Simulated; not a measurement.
# Nb4Mn4Te8, r2SCAN: a self-consistent calculation at fixed positions

Program: an electronic-structure code (development build), plane waves with its own PAW datasets. The cell is a known structure type with other elements put in, then strained and with its atoms displaced. It was generated, and needn't be a real material.

## Input

Lengths are in Å, energies in eV and positions fractional. Keys for the starting density, mixing and convergence are left out.

```yaml
crystal:
  lattice:
    - [7.804881, 0.017797, -0.027885]
    - [0.016263, 7.574199, 0.125489]
    - [-0.021975, 0.108223, 6.333769]
  atoms:
    - { symbol: Nb, position: [0.803743, 0.52288, 0.012969] }
    - { symbol: Nb, position: [0.689177, 0.50212, 0.507157] }
    - { symbol: Nb, position: [0.167018, 0.496013, 0.011097] }
    - { symbol: Nb, position: [0.303155, 0.514308, 0.557181] }
    - { symbol: Mn, position: [0.013588, 0.385525, 0.622392] }
    - { symbol: Mn, position: [0.508979, 0.581818, 0.137841] }
    - { symbol: Mn, position: [0.956619, 0.617482, 0.400076] }
    - { symbol: Mn, position: [0.520069, 0.394689, 0.828527] }
    - { symbol: Te, position: [0.778286, 0.177838, 0.709471] }
    - { symbol: Te, position: [0.71451, 0.821174, 0.262052] }
    - { symbol: Te, position: [0.262734, 0.791264, 0.288365] }
    - { symbol: Te, position: [0.207252, 0.18466, 0.731128] }
    - { symbol: Te, position: [0.966878, 0.739501, 0.801122] }
    - { symbol: Te, position: [0.509325, 0.235813, 0.247937] }
    - { symbol: Te, position: [0.04425, 0.285856, 0.233152] }
    - { symbol: Te, position: [0.475781, 0.726569, 0.731135] }
kpoints:
  mp_grid: { grid: [3, 3, 3], shift: [0.5, 0.0, 0.5] }
magnetization:
  spin_polarized: false
scf:
  occupations: { method: gaussian, width: 0.1475 }
  lower_state_search: "off"
hamiltonian:
  pseudopotentials: { kind: paw }
  xc: r2scan
basis:
  ecutwfc: 500
```

## Result

- Free energy: -89825.6808 eV per cell, -5614.1051 eV per atom (its zero depends on the PAW datasets)
- Energy extrapolated to zero smearing: -89825.6009 eV per cell
- Valence electrons: 240
- k-points at the start of the run: 14
- Spin: not polarised

Electrons near each atom are the smooth valence density's integral over a sphere (radii in Å: Nb 1.40, Mn 1.40, Te 1.40). The spheres may overlap, only waves up to 11 Å⁻¹ are summed, and the values aren't ionic charges.

| Atom | Electrons |
|---|---|
| Nb 1 | 11.54 |
| Nb 2 | 11.53 |
| Nb 3 | 11.63 |
| Nb 4 | 11.69 |
| Mn 5 | 15.39 |
| Mn 6 | 14.86 |
| Mn 7 | 14.95 |
| Mn 8 | 14.81 |
| Te 9 | 14.20 |
| Te 10 | 14.24 |
| Te 11 | 14.23 |
| Te 12 | 14.33 |
| Te 13 | 14.34 |
| Te 14 | 14.05 |
| Te 15 | 14.45 |
| Te 16 | 14.40 |

Long-wave Fourier components of the smooth valence density, as its integral over the cell times exp(-iG·r), in electrons:

| h k l | d, Å | Re | Im |
|---|---|---|---|
| 1 0 0 | 7.805 | 2.46 | 3.50 |
| 0 1 0 | 7.571 | -73.3 | 2.02 |
| 0 0 1 | 6.331 | -10.0 | 4.98 |
| 1 1 0 | 5.447 | -6.63 | -7.31 |
| 1 -1 0 | 5.422 | 4.88 | 6.29 |
| 0 1 1 | 4.939 | 17.8 | -2.04 |
| 1 0 -1 | 4.934 | -14.5 | -6.88 |
| 1 0 1 | 4.900 | -10.9 | 8.07 |
| 0 1 -1 | 4.778 | -20.5 | 4.33 |
| 1 -1 -1 | 4.178 | 18.5 | -10.6 |
| 1 1 1 | 4.169 | 6.38 | 16.8 |
| 1 1 -1 | 4.090 | 6.44 | -7.31 |
| 1 -1 1 | 4.060 | 10.9 | 0.62 |
| 2 0 0 | 3.902 | 21.7 | -7.15 |

This state isn't known to be the ground state.
